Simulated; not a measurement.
# PrI2, a composed functional: a self-consistent calculation at fixed positions

Program: an electronic-structure code (development build), plane waves with its own PAW datasets. The system is an isolated atom, molecule or cluster in a periodic box.

## Input

Lengths are in Å, energies in eV and positions fractional. Keys for the starting density, mixing and convergence are left out.

```yaml
crystal:
  lattice:
    - [17.480802, 0.0, 0.0]
    - [0.0, 17.480802, 0.0]
    - [0.0, 0.0, 17.480802]
  atoms:
    - { symbol: Pr, position: [0.5, 0.5, 0.5], spin: 2 }
    - { symbol: I, position: [0.5, 0.5, 0.682309072] }
    - { symbol: I, position: [0.5, 0.5, 0.317690928] }
kpoints:
  mp_grid: { grid: [1, 1, 1], shift: [0.0, 0.0, 0.0] }
magnetization:
  spin_polarized: true
scf:
  occupations: { method: fermi_dirac }
hamiltonian:
  pseudopotentials: { kind: paw }
  xc:
    exchange: { pbe: { weight: 1.0, kappa: 0.559, mu: 0.2095 } }
    correlation: pbe
basis:
  ecutwfc: 420
```

## Result

- Free energy: -21911.1773 eV per cell, -7303.7258 eV per atom (its zero depends on the PAW datasets)
- Energy extrapolated to zero smearing: -21911.0906 eV per cell
- Valence electrons: 47
- k-points at the start of the run: 1 (the crystal's symmetry wasn't imposed)
- Spin: collinear
- Total spin moment of the cell: about 3.0 μB

Electrons near each atom are the smooth valence density's integral over a sphere (radii in Å: Pr 1.40, I 1.40). The spheres may overlap, only waves up to 11 Å⁻¹ are summed, and the values aren't ionic charges. The spin moments are the program's own, from other spheres that don't overlap.

| Atom | Electrons | Spin moment, μB |
|---|---|---|
| Pr 1 | 10.40 | 2.72 |
| I 2 | 15.08 | -0.02 |
| I 3 | 15.08 | -0.02 |

Long-wave Fourier components of the smooth valence density, as its integral over the cell times exp(-iG·r), in electrons:

| h k l | d, Å | Re | Im |
|---|---|---|---|
| 0 0 1 | 17.481 | -26.0 | 0.00 |
| 0 1 0 | 17.481 | -46.0 | 0.00 |
| 1 0 0 | 17.481 | -46.0 | 0.00 |
| 0 1 1 | 12.361 | 25.4 | 0.00 |
| 0 1 -1 | 12.361 | 25.4 | 0.00 |
| 1 0 1 | 12.361 | 25.4 | 0.00 |
| 1 0 -1 | 12.361 | 25.4 | 0.00 |
| 1 1 0 | 12.361 | 45.0 | 0.00 |
| 1 -1 0 | 12.361 | 45.0 | 0.00 |
| 1 1 1 | 10.092 | -24.9 | 0.00 |
| 1 1 -1 | 10.092 | -24.9 | 0.00 |
| 1 -1 1 | 10.092 | -24.9 | 0.00 |
| 1 -1 -1 | 10.092 | -24.9 | 0.00 |
| 0 0 2 | 8.740 | -10.3 | 0.00 |

This state isn't known to be the ground state.
